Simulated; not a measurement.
# RbF3V, PBE0: a self-consistent calculation at fixed positions

Program: an electronic-structure code (development build), plane waves with its own PAW datasets. The cell is strained, with displaced atoms. It was generated, and needn't be a real material.

## Input

Lengths are in Å, energies in eV and positions fractional. Keys for the starting density, mixing and convergence are left out.

```yaml
crystal:
  lattice:
    - [4.051884, 0.001152, -0.053849]
    - [0.001152, 4.177206, -0.031083]
    - [-0.053849, -0.031083, 4.095433]
  atoms:
    - { symbol: Rb, position: [0.009942, 0.996684, 0.970257] }
    - { symbol: F, position: [0.533254, 0.48135, 0.033308] }
    - { symbol: F, position: [0.015481, 0.504232, 0.564858] }
    - { symbol: F, position: [0.501382, 0.018724, 0.519781] }
    - { symbol: V, position: [0.484413, 0.473044, 0.499883], spin: 2.0 }
kpoints:
  mp_grid: { grid: [3, 3, 3], shift: [0, 0, 0] }
magnetization:
  spin_polarized: true
scf:
  occupations: { method: cold, width: 0.0331 }
hamiltonian:
  pseudopotentials: { kind: paw }
  xc: pbe0
basis:
  ecutwfc: 420
```

## Result

The hybrid ran on the mesh above. Its free energy and density were then corrected to a 5×4×5 mesh, by adding the change that a PBE run showed between the two meshes.

- Free energy: -8611.8602 eV per cell, -1722.3720 eV per atom (its zero depends on the PAW datasets)
- Valence electrons: 43
- k-points at the start of the run: 14
- Spin: collinear
- Total spin moment of the cell: about 3.0 μB

Electrons near each atom are the smooth valence density's integral over a sphere (radii in Å: Rb 1.40, F 0.96, V 1.40). The spheres may overlap, only waves up to 11 Å⁻¹ are summed, and the values aren't ionic charges. The spin moments are the program's own, from other spheres that don't overlap.

| Atom | Electrons | Spin moment, μB |
|---|---|---|
| Rb 1 | 7.52 | 0.00 |
| F 2 | 6.80 | 0.03 |
| F 3 | 6.81 | 0.03 |
| F 4 | 6.80 | 0.03 |
| V 5 | 12.63 | 2.10 |

Long-wave Fourier components of the smooth valence density, as its integral over the cell times exp(-iG·r), in electrons:

| h k l | d, Å | Re | Im |
|---|---|---|---|
| 0 1 0 | 4.177 | -10.3 | -2.88 |
| 0 0 1 | 4.094 | -10.1 | 3.01 |
| 1 0 0 | 4.051 | -10.3 | -0.59 |
| 0 1 -1 | 2.946 | 6.62 | 0.97 |
| 1 0 -1 | 2.918 | 6.89 | -1.23 |
| 1 1 0 | 2.908 | 6.53 | 2.89 |
| 1 -1 0 | 2.908 | 6.51 | -2.89 |
| 0 1 1 | 2.902 | 6.24 | 1.75 |
| 1 0 1 | 2.842 | 7.61 | 5.38 |
| 1 1 -1 | 2.405 | 10.1 | -0.66 |
| 1 -1 -1 | 2.380 | 9.55 | 1.89 |
| 1 -1 1 | 2.361 | 8.79 | -3.90 |
| 1 1 1 | 2.339 | 9.12 | -6.41 |
| 0 2 0 | 2.088 | 20.3 | 1.88 |

This state isn't known to be the ground state. A hybrid can settle in a wrong state on a partly filled d or f shell, so these values are doubtful.
